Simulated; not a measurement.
# Al2As5Mo3, r2SCAN +U: a self-consistent calculation at fixed positions

Program: an electronic-structure code (development build), plane waves with its own PAW datasets. The cell is a stack of two films. It was generated, and needn't be a real material.

## Input

Lengths are in Å, energies in eV and positions fractional. Keys for the starting density, mixing and convergence are left out.

```yaml
crystal:
  lattice:
    - [3.747935, 0.013719, 0.011129]
    - [1.885848, 3.318256, -0.038274]
    - [0.046541, -0.211691, 16.854905]
  atoms:
    - { symbol: Al, position: [0.856713, 0.035482, 0.08032] }
    - { symbol: Al, position: [0.290606, 0.283164, 0.301996] }
    - { symbol: As, position: [0.236515, 0.402492, 0.143744] }
    - { symbol: As, position: [0.573397, 0.665792, 0.346257] }
    - { symbol: Mo, position: [0.52087, 0.629329, 0.499278] }
    - { symbol: Mo, position: [0.795975, 0.957911, 0.687688] }
    - { symbol: Mo, position: [0.206989, 0.252543, 0.863971] }
    - { symbol: As, position: [0.178172, 0.240036, 0.587632] }
    - { symbol: As, position: [0.516239, 0.560027, 0.762779] }
    - { symbol: As, position: [0.857403, 0.978063, 0.937426] }
kpoints:
  mp_grid: { grid: [6, 5, 1], shift: [0.0, 0.0, 0.5] }
magnetization:
  spin_polarized: false
scf:
  occupations: { method: fermi_dirac }
  lower_state_search: "off"
hamiltonian:
  pseudopotentials: { kind: paw }
  xc: r2scan
  hubbard:
    projectors: all-electron-ortho-atomic
    sites: [{ species: Mo, l: d, u_eff: 2.62 }]
basis:
  ecutwfc: 500
```

## Result

- Free energy: -40294.5689 eV per cell, -4029.4569 eV per atom (its zero depends on the PAW datasets)
- Energy extrapolated to zero smearing: -40294.4642 eV per cell
- Valence electrons: 123
- k-points at the start of the run: 16
- Spin: not polarised

Electrons near each atom are the smooth valence density's integral over a sphere (radii in Å: Al 1.40, As 1.40, Mo 1.40). The spheres may overlap, only waves up to 11 Å⁻¹ are summed, and the values aren't ionic charges.

| Atom | Electrons |
|---|---|
| Al 1 | 2.30 |
| Al 2 | 2.40 |
| As 3 | 14.32 |
| As 4 | 14.57 |
| Mo 5 | 12.36 |
| Mo 6 | 12.63 |
| Mo 7 | 12.59 |
| As 8 | 14.31 |
| As 9 | 14.47 |
| As 10 | 14.43 |

Eigenvalues of the Hubbard occupation matrices (for one spin):

- Mo 5 4d: 0.21 0.36 0.53 0.67 0.83
- Mo 6 4d: 0.36 0.48 0.52 0.61 0.73
- Mo 7 4d: 0.25 0.43 0.53 0.65 0.77

Long-wave Fourier components of the smooth valence density, as its integral over the cell times exp(-iG·r), in electrons:

| h k l | d, Å | Re | Im |
|---|---|---|---|
| 0 0 1 | 16.850 | -5.35 | 23.2 |
| 0 0 2 | 8.425 | -4.52 | 2.33 |
| 0 0 3 | 5.617 | -5.17 | 4.66 |
| 0 0 4 | 4.213 | -15.4 | 1.36 |
| 0 0 5 | 3.370 | -15.1 | 34.2 |
| 0 1 0 | 3.311 | -10.1 | -3.16 |
| 1 1 0 | 3.272 | -3.57 | -3.31 |
| 0 1 -1 | 3.264 | 1.57 | -23.7 |
| 1 0 0 | 3.251 | -11.4 | -5.04 |
| 0 1 1 | 3.233 | 16.6 | 2.40 |
| 1 1 -1 | 3.216 | 3.32 | 20.1 |
| 1 1 1 | 3.207 | -4.49 | 31.7 |
| 1 0 1 | 3.203 | 10.9 | 3.20 |
| 1 0 -1 | 3.182 | 21.5 | -7.43 |

This state isn't known to be the ground state.
